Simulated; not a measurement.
# HfLi2F6, r2SCAN: a self-consistent calculation at fixed positions

Program: an electronic-structure code (development build), plane waves with its own PAW datasets. The cell is strained, with displaced atoms. It was generated, and needn't be a real material.

## Input

Lengths are in Å, energies in eV and positions fractional. Keys for the starting density, mixing and convergence are left out.

```yaml
crystal:
  lattice:
    - [2.55544, 4.299396, 0.019937]
    - [-2.509545, 4.272898, 0.060778]
    - [-0.038132, 0.043511, 4.489931]
  atoms:
    - { symbol: Hf, position: [0.986927, 0.01417, 0.014461] }
    - { symbol: Li, position: [0.340252, 0.328028, 0.507376] }
    - { symbol: Li, position: [0.670142, 0.668184, 0.497841] }
    - { symbol: F, position: [0.022471, 0.314344, 0.240384] }
    - { symbol: F, position: [0.667302, 0.001441, 0.238969] }
    - { symbol: F, position: [0.343916, 0.667517, 0.253011] }
    - { symbol: F, position: [0.681192, 0.332868, 0.719002] }
    - { symbol: F, position: [0.304728, 0.99447, 0.734108] }
    - { symbol: F, position: [0.013688, 0.684524, 0.736049] }
kpoints:
  mp_grid: { grid: [4, 4, 4], shift: [0.0, 0.5, 0.5] }
magnetization:
  spin_polarized: false
scf:
  occupations: { method: gaussian, width: 0.0143 }
  lower_state_search: "off"
hamiltonian:
  pseudopotentials: { kind: paw }
  xc: r2scan
basis:
  ecutwfc: 500
```

## Result

- Free energy: -21017.4777 eV per cell, -2335.2753 eV per atom (its zero depends on the PAW datasets)
- Energy extrapolated to zero smearing: -21017.4777 eV per cell
- Valence electrons: 74
- k-points at the start of the run: 32
- Spin: not polarised

Electrons near each atom are the smooth valence density's integral over a sphere (radii in Å: Hf 1.40, Li 1.40, F 0.96). The spheres may overlap, only waves up to 11 Å⁻¹ are summed, and the values aren't ionic charges.

| Atom | Electrons |
|---|---|
| Hf 1 | 24.63 |
| Li 2 | 3.47 |
| Li 3 | 3.52 |
| F 4 | 6.83 |
| F 5 | 6.83 |
| F 6 | 6.78 |
| F 7 | 6.79 |
| F 8 | 6.81 |
| F 9 | 6.79 |

Long-wave Fourier components of the smooth valence density, as its integral over the cell times exp(-iG·r), in electrons:

| h k l | d, Å | Re | Im |
|---|---|---|---|
| 0 0 1 | 4.489 | 14.7 | -1.89 |
| 1 0 0 | 4.381 | 19.5 | 0.30 |
| 0 1 0 | 4.340 | 19.8 | -1.66 |
| 1 1 0 | 4.285 | 20.7 | -1.04 |
| 0 1 1 | 3.158 | 19.1 | -3.14 |
| 1 0 -1 | 3.143 | 19.5 | 1.21 |
| 1 1 1 | 3.130 | 18.4 | 0.46 |
| 1 0 1 | 3.128 | 20.2 | 1.47 |
| 0 1 -1 | 3.083 | 20.6 | 0.15 |
| 1 1 -1 | 3.070 | 18.0 | -0.34 |
| 1 -1 0 | 2.532 | 5.46 | 2.98 |
| 2 1 0 | 2.500 | 3.10 | 1.46 |
| 1 2 0 | 2.477 | 3.33 | -0.81 |
| 0 0 2 | 2.244 | -9.68 | -7.01 |

This state isn't known to be the ground state.
